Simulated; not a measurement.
# Ir2Mn6N2, PBE: a self-consistent calculation at fixed positions

Program: an electronic-structure code (development build), plane waves with its own PAW datasets. The cell matches entry 1009040 of the Crystallography Open Database, at 1.023 times its volume per atom.

## Input

Lengths are in Å, energies in eV and positions fractional. Keys for the starting density, mixing and convergence are left out.

```yaml
crystal:
  lattice:
    - [3.942424, 3.942424, 0.0]
    - [0.0, 3.942424, 3.942424]
    - [3.942424, 0.0, 3.942424]
  atoms:
    - { symbol: Ir, position: [0.0, 0.0, 0.0], spin: 3.06 }
    - { symbol: Ir, position: [0.5, 0.5, 0.5], spin: 3.06 }
    - { symbol: Mn, position: [0.0, 0.5, 0.0], spin: 0.76 }
    - { symbol: Mn, position: [0.5, 0.0, 0.5], spin: 0.76 }
    - { symbol: Mn, position: [0.0, 0.0, 0.5], spin: -0.76 }
    - { symbol: Mn, position: [0.5, 0.5, 0.0], spin: -0.76 }
    - { symbol: Mn, position: [0.0, 0.5, 0.5], spin: -0.76 }
    - { symbol: Mn, position: [0.5, 0.0, 0.0], spin: -0.76 }
    - { symbol: "N", position: [0.25, 0.25, 0.25] }
    - { symbol: "N", position: [0.75, 0.75, 0.75] }
kpoints:
  mp_grid: { grid: [4, 4, 4], shift: [0.0, 0.0, 0.0] }
magnetization:
  spin_polarized: true
  magnetic_field: -346.22
scf:
  occupations: { method: tetrahedron }
  lower_state_search: "off"
hamiltonian:
  pseudopotentials: { kind: paw }
  xc: pbe
basis:
  ecutwfc: 420
```

## Result

- Free energy: -48034.2072 eV per cell, -4803.4207 eV per atom (its zero depends on the PAW datasets)
- Valence electrons: 134
- Spin: collinear
- Total spin moment of the cell: about -6.0 μB

Electrons near each atom are the smooth valence density's integral over a sphere (radii in Å: Ir 1.40, Mn 1.40, N 1.02). The spheres may overlap, only waves up to 11 Å⁻¹ are summed, and the values aren't ionic charges. The spin moments are the program's own, from other spheres that don't overlap.

| Atom | Electrons | Spin moment, μB |
|---|---|---|
| Ir 1 | 15.89 | -0.12 |
| Ir 2 | 15.89 | -0.12 |
| Mn 3 | 14.84 | 2.53 |
| Mn 4 | 14.84 | 2.53 |
| Mn 5 | 14.85 | -2.53 |
| Mn 6 | 14.85 | -2.53 |
| Mn 7 | 14.85 | -2.53 |
| Mn 8 | 14.85 | -2.53 |
| N 9 | 5.15 | 0.01 |
| N 10 | 5.15 | 0.01 |

Long-wave Fourier components of the smooth valence density, as its integral over the cell times exp(-iG·r), in electrons:

| h k l | d, Å | Re | Im |
|---|---|---|---|
| 1 0 1 | 3.942 | -6.98 | 0.00 |
| 1 1 0 | 3.942 | -6.92 | 0.00 |
| 0 1 1 | 3.942 | -6.92 | 0.00 |
| 1 2 1 | 2.788 | 4.85 | 0.00 |
| 1 -1 0 | 2.788 | 4.87 | 0.00 |
| 0 1 -1 | 2.788 | 4.87 | 0.00 |
| 1 0 -1 | 2.788 | 4.85 | 0.00 |
| 1 1 2 | 2.788 | 4.87 | 0.00 |
| 2 1 1 | 2.788 | 4.87 | 0.00 |
| 0 2 0 | 2.276 | 59.5 | 0.00 |
| 2 0 0 | 2.276 | 59.5 | 0.00 |
| 2 2 2 | 2.276 | 59.5 | 0.00 |
| 0 0 2 | 2.276 | 59.5 | 0.00 |
| 2 0 2 | 1.971 | 59.3 | 0.00 |

This state isn't known to be the ground state.
